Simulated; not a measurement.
# CrB4, LDA: a self-consistent calculation at fixed positions

Program: an electronic-structure code (development build), plane waves with its own PAW datasets. The cell matches entry 1511720 of the Crystallography Open Database, at 1.026 times its volume per atom.

## Input

Lengths are in Å, energies in eV and positions fractional. Keys for the starting density, mixing and convergence are left out.

```yaml
crystal:
  lattice:
    - [-2.3923088, 2.76203979, 1.44518829]
    - [2.3923088, -2.76203979, 1.44518829]
    - [2.3923088, 2.76203979, -1.44518829]
  atoms:
    - { symbol: Cr, position: [0.0, 0.0, 0.0] }
    - { symbol: B, position: [0.3455, 0.1751, 0.5206] }
    - { symbol: B, position: [0.6545, 0.8249, 0.4794] }
    - { symbol: B, position: [0.6545, 0.1751, 0.8296] }
    - { symbol: B, position: [0.3455, 0.8249, 0.1704] }
kpoints:
  mp_grid: { grid: [7, 7, 5], shift: [0.5, 0.5, 0.0] }
magnetization:
  spin_polarized: false
scf:
  occupations: { method: fermi_dirac }
  lower_state_search: "off"
hamiltonian:
  pseudopotentials: { kind: paw }
  xc: lda
basis:
  ecutwfc: 420
```

## Result

- Free energy: -3923.2868 eV per cell, -784.6574 eV per atom (its zero depends on the PAW datasets)
- Energy extrapolated to zero smearing: -3923.2782 eV per cell
- Valence electrons: 26
- k-points at the start of the run: 123
- Spin: not polarised

Electrons near each atom are the smooth valence density's integral over a sphere (radii in Å: Cr 1.40, B 1.15). The spheres may overlap, only waves up to 11 Å⁻¹ are summed, and the values aren't ionic charges.

| Atom | Electrons |
|---|---|
| Cr 1 | 14.48 |
| B 2 | 3.38 |
| B 3 | 3.38 |
| B 4 | 3.38 |
| B 5 | 3.38 |

Long-wave Fourier components of the smooth valence density, as its integral over the cell times exp(-iG·r), in electrons:

| h k l | d, Å | Re | Im |
|---|---|---|---|
| 0 0 1 | 3.617 | 8.72 | 0.00 |
| 1 -1 0 | 3.617 | 8.72 | 0.00 |
| 1 -1 1 | 2.762 | 7.08 | 0.00 |
| 0 1 -1 | 2.561 | 6.02 | 0.00 |
| 1 0 0 | 2.561 | 6.02 | 0.00 |
| 1 0 -1 | 2.474 | 9.98 | 0.00 |
| 0 1 0 | 2.474 | 9.98 | 0.00 |
| 1 -1 -1 | 2.392 | 5.78 | 0.00 |
| 0 1 -2 | 1.843 | 5.63 | 0.00 |
| 1 0 1 | 1.843 | 5.63 | 0.00 |
| 1 -2 1 | 1.843 | 5.63 | 0.00 |
| 2 -1 0 | 1.843 | 5.63 | 0.00 |
| 0 0 2 | 1.808 | 5.89 | 0.00 |
| 2 -2 0 | 1.808 | 5.89 | 0.00 |

This state isn't known to be the ground state.
